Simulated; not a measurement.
# AgSb, a composed functional: a self-consistent calculation at fixed positions

Program: an electronic-structure code (development build), plane waves with its own PAW datasets. The cell is a known structure type with other elements put in, at an estimated volume. It was generated, and needn't be a real material.

## Input

Lengths are in Å, energies in eV and positions fractional. Keys for the starting density, mixing and convergence are left out.

```yaml
crystal:
  lattice:
    - [0.0, 2.870656, 2.870656]
    - [2.870656, 0.0, 2.870656]
    - [2.870656, 2.870656, 0.0]
  atoms:
    - { symbol: Ag, position: [0.0, 0.0, 0.0] }
    - { symbol: Sb, position: [0.5, 0.5, 0.5] }
kpoints:
  mp_grid: { grid: [3, 3, 3], shift: [0, 0, 0] }
magnetization:
  spin_polarized: false
scf:
  occupations: { method: fermi_dirac }
hamiltonian:
  pseudopotentials: { kind: paw }
  xc: { exchange: pbe, correlation: pbe, exx: { coeff: 0.393 } }
basis:
  ecutwfc: 420
```

## Result

The hybrid ran on the mesh above. Its free energy and density were then corrected to a 5×5×5 mesh, by adding the change that a PBE run showed between the two meshes.

- Free energy: -14084.0999 eV per cell, -7042.0500 eV per atom (its zero depends on the PAW datasets)
- Valence electrons: 34
- k-points at the start of the run: 4
- Spin: not polarised

Electrons near each atom are the smooth valence density's integral over a sphere (radii in Å: Ag 1.40, Sb 1.40). The spheres may overlap, only waves up to 11 Å⁻¹ are summed, and the values aren't ionic charges.

| Atom | Electrons |
|---|---|
| Ag 1 | 18.12 |
| Sb 2 | 12.98 |

Long-wave Fourier components of the smooth valence density, as its integral over the cell times exp(-iG·r), in electrons:

| h k l | d, Å | Re | Im |
|---|---|---|---|
| 0 1 0 | 3.315 | 3.98 | 0.00 |
| 1 0 0 | 3.315 | 3.98 | 0.00 |
| 1 1 1 | 3.315 | 3.98 | 0.00 |
| 0 0 1 | 3.315 | 3.98 | 0.00 |
| 0 1 1 | 2.871 | 20.7 | 0.00 |
| 1 0 1 | 2.871 | 20.7 | 0.00 |
| 1 1 0 | 2.871 | 20.7 | 0.00 |
| 1 -1 0 | 2.030 | 14.5 | 0.00 |
| 0 1 -1 | 2.030 | 14.5 | 0.00 |
| 1 0 -1 | 2.030 | 14.5 | 0.00 |
| 1 2 1 | 2.030 | 14.5 | 0.00 |
| 2 1 1 | 2.030 | 14.5 | 0.00 |
| 1 1 2 | 2.030 | 14.5 | 0.00 |
| 1 -1 1 | 1.731 | 1.83 | 0.00 |

A later search on this cell and these settings reached a state 34 meV per atom lower, so the state above isn't the ground state.
